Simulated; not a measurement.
# Pd2Si2Sr, r2SCAN: a self-consistent calculation at fixed positions

Program: an electronic-structure code (development build), plane waves with its own PAW datasets. The cell is a known structure type with other elements put in, at an estimated volume. It was generated, and needn't be a real material.

## Input

Lengths are in Å, energies in eV and positions fractional. Keys for the starting density, mixing and convergence are left out.

```yaml
crystal:
  lattice:
    - [0.0, 4.221225, 0.0]
    - [4.221225, 0.0, 0.0]
    - [2.110612, 2.110612, -5.000543]
  atoms:
    - { symbol: Pd, position: [0.75, 0.25, 0.5] }
    - { symbol: Pd, position: [0.25, 0.75, 0.5] }
    - { symbol: Si, position: [0.375, 0.375, 0.25] }
    - { symbol: Si, position: [0.625, 0.625, 0.75] }
    - { symbol: Sr, position: [0.0, 0.0, 0.0] }
kpoints:
  mp_grid: { grid: [5, 5, 4], shift: [0.0, 0.0, 0.5] }
magnetization:
  spin_polarized: false
scf:
  occupations: { method: cold, width: 0.1958 }
  lower_state_search: "off"
hamiltonian:
  pseudopotentials: { kind: paw }
  xc: r2scan
basis:
  ecutwfc: 500
```

## Result

- Free energy: -18808.5164 eV per cell, -3761.7033 eV per atom (its zero depends on the PAW datasets)
- Energy extrapolated to zero smearing: -18808.5174 eV per cell
- Valence electrons: 54
- k-points at the start of the run: 30
- Spin: not polarised

Electrons near each atom are the smooth valence density's integral over a sphere (radii in Å: Pd 1.40, Si 1.40, Sr 1.40). The spheres may overlap, only waves up to 11 Å⁻¹ are summed, and the values aren't ionic charges.

| Atom | Electrons |
|---|---|
| Pd 1 | 17.57 |
| Pd 2 | 17.57 |
| Si 3 | 3.60 |
| Si 4 | 3.60 |
| Sr 5 | 8.13 |

Long-wave Fourier components of the smooth valence density, as its integral over the cell times exp(-iG·r), in electrons:

| h k l | d, Å | Re | Im |
|---|---|---|---|
| 0 0 1 | 5.000 | -23.3 | 0.00 |
| 0 1 0 | 3.889 | 3.37 | 0.00 |
| 0 1 1 | 3.889 | 3.37 | 0.00 |
| 1 0 0 | 3.889 | 3.37 | 0.00 |
| 1 0 1 | 3.889 | 3.37 | 0.00 |
| 1 1 1 | 2.985 | -16.6 | 0.00 |
| 1 -1 0 | 2.985 | -16.6 | 0.00 |
| 0 1 2 | 2.616 | 4.75 | 0.00 |
| 0 1 -1 | 2.616 | 4.75 | 0.00 |
| 1 0 2 | 2.616 | 4.75 | 0.00 |
| 1 0 -1 | 2.616 | 4.75 | 0.00 |
| 1 1 0 | 2.563 | 23.9 | 0.00 |
| 1 1 2 | 2.563 | 23.9 | 0.00 |
| 1 -1 1 | 2.563 | 23.9 | 0.00 |

This state isn't known to be the ground state.
